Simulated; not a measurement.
# Si4O8, a composed functional: a self-consistent calculation at fixed positions

Program: an electronic-structure code (development build), plane waves with its own PAW datasets. The cell matches entry 9006302 of the Crystallography Open Database, at 1.021 times its volume per atom.

## Input

Lengths are in Å, energies in eV and positions fractional. Keys for the starting density, mixing and convergence are left out.

```yaml
crystal:
  lattice:
    - [4.74090328, 0.0, 0.0]
    - [0.0, 5.56659902, 0.0]
    - [-1.54396041, 0.0, 4.79892351]
  atoms:
    - { symbol: Si, position: [0.0, 0.5, 0.0] }
    - { symbol: Si, position: [0.53662, 0.5, 0.53762] }
    - { symbol: Si, position: [0.95079, 0.0, 0.21653] }
    - { symbol: Si, position: [0.54481, 0.0, 0.5583] }
    - { symbol: O, position: [0.30313, 0.0, 0.2568] }
    - { symbol: O, position: [0.46696, 0.74682, 0.68687] }
    - { symbol: O, position: [0.46696, 0.25318, 0.68687] }
    - { symbol: O, position: [0.90747, 0.5, 0.65132] }
    - { symbol: O, position: [0.82996, 0.25443, 0.05792] }
    - { symbol: O, position: [0.82996, 0.74557, 0.05792] }
    - { symbol: O, position: [0.87559, 0.0, 0.51469] }
    - { symbol: O, position: [0.35985, 0.5, 0.19218] }
kpoints:
  mp_grid: { grid: [4, 3, 4], shift: [0.5, 0.5, 0.5] }
magnetization:
  spin_polarized: false
scf:
  occupations: { method: gaussian, width: 0.2219 }
  lower_state_search: "off"
hamiltonian:
  pseudopotentials: { kind: paw }
  xc: { exchange: r2scan, correlation: pbesol }
basis:
  ecutwfc: 500
```

## Result

- Free energy: -7135.8981 eV per cell, -594.6582 eV per atom (its zero depends on the PAW datasets)
- Energy extrapolated to zero smearing: -7135.8981 eV per cell
- Valence electrons: 64
- k-points at the start of the run: 16
- Spin: not polarised

Electrons near each atom are the smooth valence density's integral over a sphere (radii in Å: Si 1.40, O 0.95). The spheres may overlap, only waves up to 11 Å⁻¹ are summed, and the values aren't ionic charges.

| Atom | Electrons |
|---|---|
| Si 1 | 6.46 |
| Si 2 | 6.63 |
| Si 3 | 7.02 |
| Si 4 | 7.19 |
| O 5 | 6.07 |
| O 6 | 6.02 |
| O 7 | 6.02 |
| O 8 | 5.96 |
| O 9 | 6.01 |
| O 10 | 6.01 |
| O 11 | 5.99 |
| O 12 | 5.93 |

Long-wave Fourier components of the smooth valence density, as its integral over the cell times exp(-iG·r), in electrons:

| h k l | d, Å | Re | Im |
|---|---|---|---|
| 0 1 0 | 5.567 | -0.51 | 0.00 |
| 0 0 1 | 4.799 | -2.47 | -0.28 |
| 1 0 0 | 4.513 | -2.17 | 6.18 |
| 1 0 -1 | 3.946 | 12.0 | 6.97 |
| 0 1 1 | 3.635 | -5.35 | -5.29 |
| 0 1 -1 | 3.635 | -5.35 | 5.29 |
| 1 1 0 | 3.506 | 0.93 | 0.00 |
| 1 -1 0 | 3.506 | 0.93 | 0.00 |
| 1 1 -1 | 3.219 | -1.86 | 4.45 |
| 1 -1 -1 | 3.219 | -1.86 | 4.45 |
| 1 0 1 | 2.877 | -1.79 | -1.17 |
| 0 2 0 | 2.783 | 2.31 | 0.00 |
| 1 1 1 | 2.556 | 0.33 | -4.44 |
| 1 -1 1 | 2.556 | 0.33 | -4.44 |

This state isn't known to be the ground state.
